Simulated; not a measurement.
# Ba2F2Zn2Sb2, PBE: a self-consistent calculation at fixed positions

Program: an electronic-structure code (development build), plane waves with its own PAW datasets. The cell is strained, with displaced atoms. It was generated, and needn't be a real material.

## Input

Lengths are in Å, energies in eV and positions fractional. Keys for the starting density, mixing and convergence are left out.

```yaml
crystal:
  lattice:
    - [4.461019, -0.037665, 0.022359]
    - [-0.037665, 4.449231, -0.00097]
    - [0.049263, -0.002138, 9.812127]
  atoms:
    - { symbol: Ba, position: [0.757529, 0.70268, 0.343241] }
    - { symbol: Ba, position: [0.238309, 0.230527, 0.638391] }
    - { symbol: F, position: [0.232274, 0.738039, 0.493678] }
    - { symbol: F, position: [0.722577, 0.236525, 0.499441] }
    - { symbol: Zn, position: [0.238335, 0.746217, 0.029981] }
    - { symbol: Zn, position: [0.717774, 0.252022, 0.003335] }
    - { symbol: Sb, position: [0.248019, 0.223698, 0.176371] }
    - { symbol: Sb, position: [0.758372, 0.769094, 0.83475] }
kpoints:
  mp_grid: { grid: [4, 4, 2], shift: [0.0, 0.5, 0.0] }
magnetization:
  spin_polarized: false
scf:
  occupations: { method: methfessel_paxton, width: 0.0278 }
  lower_state_search: "off"
hamiltonian:
  pseudopotentials: { kind: paw }
  xc: pbe
basis:
  ecutwfc: 420
```

## Result

- Free energy: -33131.4515 eV per cell, -4141.4314 eV per atom (its zero depends on the PAW datasets)
- Energy extrapolated to zero smearing: -33131.4515 eV per cell
- Valence electrons: 88
- k-points at the start of the run: 16
- Spin: not polarised

Electrons near each atom are the smooth valence density's integral over a sphere (radii in Å: Ba 1.40, F 0.96, Zn 1.40, Sb 1.40). The spheres may overlap, only waves up to 11 Å⁻¹ are summed, and the values aren't ionic charges.

| Atom | Electrons |
|---|---|
| Ba 1 | 7.37 |
| Ba 2 | 7.37 |
| F 3 | 6.70 |
| F 4 | 6.71 |
| Zn 5 | 11.18 |
| Zn 6 | 11.15 |
| Sb 7 | 13.29 |
| Sb 8 | 13.16 |

Long-wave Fourier components of the smooth valence density, as its integral over the cell times exp(-iG·r), in electrons:

| h k l | d, Å | Re | Im |
|---|---|---|---|
| 0 0 1 | 9.812 | 12.0 | -3.75 |
| 0 0 2 | 4.906 | 16.0 | -3.08 |
| 1 0 0 | 4.460 | -0.20 | -0.24 |
| 0 1 0 | 4.449 | 2.00 | -0.14 |
| 1 0 1 | 4.076 | -13.7 | 1.58 |
| 0 1 -1 | 4.052 | 10.7 | -0.23 |
| 0 1 1 | 4.051 | -7.66 | 2.50 |
| 1 0 -1 | 4.045 | 11.9 | 0.86 |
| 1 0 2 | 3.317 | -28.3 | 0.77 |
| 0 1 -2 | 3.296 | 19.5 | 1.41 |
| 0 1 2 | 3.295 | -22.3 | -2.14 |
| 1 0 -2 | 3.284 | 24.1 | 0.58 |
| 0 0 3 | 3.271 | -6.88 | -2.71 |
| 1 -1 0 | 3.177 | -2.62 | -5.27 |

This state isn't known to be the ground state.
